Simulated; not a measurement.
# MoO6CoSr2, a composed functional: a self-consistent calculation at fixed positions

Program: an electronic-structure code (development build), plane waves with its own PAW datasets. The cell matches entry 1541625 of the Crystallography Open Database, at 0.987 times its volume per atom.

## Input

Lengths are in Å, energies in eV and positions fractional. Keys for the starting density, mixing and convergence are left out.

```yaml
crystal:
  lattice:
    - [0.0, 3.94217207, 3.94217207]
    - [3.94217207, 0.0, 3.94217207]
    - [3.94217207, 3.94217207, 0.0]
  atoms:
    - { symbol: Mo, position: [0.0, 0.0, 0.0] }
    - { symbol: O, position: [0.75, 0.25, 0.25] }
    - { symbol: O, position: [0.25, 0.75, 0.25] }
    - { symbol: O, position: [0.25, 0.75, 0.75] }
    - { symbol: O, position: [0.75, 0.25, 0.75] }
    - { symbol: O, position: [0.25, 0.25, 0.75] }
    - { symbol: O, position: [0.75, 0.75, 0.25] }
    - { symbol: Co, position: [0.5, 0.5, 0.5] }
    - { symbol: Sr, position: [0.25, 0.25, 0.25] }
    - { symbol: Sr, position: [0.75, 0.75, 0.75] }
kpoints:
  mp_grid: { grid: [4, 4, 4], shift: [0.0, 0.0, 0.0] }
magnetization:
  spin_polarized: false
scf:
  occupations: { method: fermi_dirac }
  lower_state_search: "off"
hamiltonian:
  pseudopotentials: { kind: paw }
  xc:
    exchange: { pbe: { weight: 1.0, kappa: 1.046, mu: 0.2581 } }
    correlation: pbe
basis:
  ecutwfc: 420
```

## Result

- Free energy: -20705.7120 eV per cell, -2070.5712 eV per atom (its zero depends on the PAW datasets)
- Energy extrapolated to zero smearing: -20705.6257 eV per cell
- Valence electrons: 87
- k-points at the start of the run: 8
- Spin: not polarised

Electrons near each atom are the smooth valence density's integral over a sphere (radii in Å: Mo 1.40, O 0.95, Co 1.39, Sr 1.40). The spheres may overlap, only waves up to 11 Å⁻¹ are summed, and the values aren't ionic charges.

| Atom | Electrons |
|---|---|
| Mo 1 | 13.37 |
| O 2 | 5.71 |
| O 3 | 5.71 |
| O 4 | 5.71 |
| O 5 | 5.71 |
| O 6 | 5.71 |
| O 7 | 5.71 |
| Co 8 | 17.30 |
| Sr 9 | 8.02 |
| Sr 10 | 8.02 |

Long-wave Fourier components of the smooth valence density, as its integral over the cell times exp(-iG·r), in electrons:

| h k l | d, Å | Re | Im |
|---|---|---|---|
| 0 1 0 | 4.552 | -4.28 | 0.00 |
| 1 0 0 | 4.552 | -4.28 | 0.00 |
| 1 1 1 | 4.552 | -4.28 | 0.00 |
| 0 0 1 | 4.552 | -4.28 | 0.00 |
| 1 1 0 | 3.942 | 21.5 | 0.00 |
| 0 1 1 | 3.942 | 21.5 | 0.00 |
| 1 0 1 | 3.942 | 21.5 | 0.00 |
| 1 -1 0 | 2.788 | 18.8 | 0.00 |
| 0 1 -1 | 2.788 | 18.8 | 0.00 |
| 1 0 -1 | 2.788 | 18.8 | 0.00 |
| 1 2 1 | 2.788 | 18.8 | 0.00 |
| 2 1 1 | 2.788 | 18.8 | 0.00 |
| 1 1 2 | 2.788 | 18.8 | 0.00 |
| 0 2 1 | 2.377 | -5.23 | 0.00 |

This state isn't known to be the ground state.
